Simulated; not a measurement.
# Mo2Ir2Sb2CsZn4As3, PBE: a self-consistent calculation at fixed positions

Program: an electronic-structure code (development build), plane waves with its own PAW datasets. The cell is a stack of two films. It was generated, and needn't be a real material.

## Input

Lengths are in Å, energies in eV and positions fractional. Keys for the starting density, mixing and convergence are left out.

```yaml
crystal:
  lattice:
    - [4.007546, 0.008951, -0.007453]
    - [-0.008951, -4.00343, -0.019217]
    - [-0.037046, 0.095523, 19.964054]
  atoms:
    - { symbol: Mo, position: [0.565835, 0.57168, 0.052097] }
    - { symbol: Mo, position: [0.046283, 0.07358, 0.051578] }
    - { symbol: Ir, position: [0.543947, 0.072103, 0.277727] }
    - { symbol: Ir, position: [0.053571, 0.581848, 0.182916] }
    - { symbol: Sb, position: [0.565506, 0.067455, 0.154373] }
    - { symbol: Sb, position: [0.059428, 0.571332, 0.307112] }
    - { symbol: Cs, position: [0.179938, 0.837067, 0.635373] }
    - { symbol: Zn, position: [0.670956, 0.822861, 0.43187] }
    - { symbol: Zn, position: [0.189764, 0.339253, 0.43175] }
    - { symbol: Zn, position: [0.674542, 0.840792, 0.839234] }
    - { symbol: Zn, position: [0.20099, 0.333294, 0.839123] }
    - { symbol: As, position: [0.692122, 0.329351, 0.50441] }
    - { symbol: As, position: [0.689614, 0.307811, 0.759468] }
    - { symbol: As, position: [0.179854, 0.821303, 0.932417] }
kpoints:
  mp_grid: { grid: [5, 5, 1], shift: [0.0, 0.0, 0.5] }
magnetization:
  spin_polarized: false
scf:
  occupations: { method: fermi_dirac }
  lower_state_search: "off"
hamiltonian:
  pseudopotentials: { kind: paw }
  xc: pbe
basis:
  ecutwfc: 420
```

## Result

- Free energy: -80264.0810 eV per cell, -5733.1486 eV per atom (its zero depends on the PAW datasets)
- Energy extrapolated to zero smearing: -80263.9518 eV per cell
- Valence electrons: 194
- k-points at the start of the run: 13
- Spin: not polarised

Electrons near each atom are the smooth valence density's integral over a sphere (radii in Å: Mo 1.40, Ir 1.40, Sb 1.40, Cs 1.40, Zn 1.40, As 1.40). The spheres may overlap, only waves up to 11 Å⁻¹ are summed, and the values aren't ionic charges.

| Atom | Electrons |
|---|---|
| Mo 1 | 12.43 |
| Mo 2 | 12.50 |
| Ir 3 | 15.86 |
| Ir 4 | 15.85 |
| Sb 5 | 13.35 |
| Sb 6 | 13.20 |
| Cs 7 | 6.69 |
| Zn 8 | 11.18 |
| Zn 9 | 11.25 |
| Zn 10 | 11.19 |
| Zn 11 | 11.19 |
| As 12 | 14.17 |
| As 13 | 14.09 |
| As 14 | 13.95 |

Long-wave Fourier components of the smooth valence density, as its integral over the cell times exp(-iG·r), in electrons:

| h k l | d, Å | Re | Im |
|---|---|---|---|
| 0 0 1 | 19.963 | 18.1 | -28.6 |
| 0 0 2 | 9.982 | -7.13 | 15.6 |
| 0 0 3 | 6.654 | -28.8 | -13.4 |
| 0 0 4 | 4.991 | 10.0 | -6.34 |
| 1 0 0 | 4.008 | -3.78 | 6.97 |
| 0 1 0 | 4.003 | -2.40 | -5.89 |
| 0 0 5 | 3.993 | -4.70 | -23.4 |
| 0 1 -1 | 3.932 | 6.64 | 15.2 |
| 1 0 -1 | 3.932 | 9.13 | -12.4 |
| 1 0 1 | 3.926 | 1.90 | -16.5 |
| 0 1 1 | 3.918 | 17.3 | 15.4 |
| 0 1 -2 | 3.728 | 5.57 | 8.79 |
| 1 0 -2 | 3.724 | -4.19 | -6.60 |
| 1 0 2 | 3.714 | 9.99 | -2.23 |

This state isn't known to be the ground state.
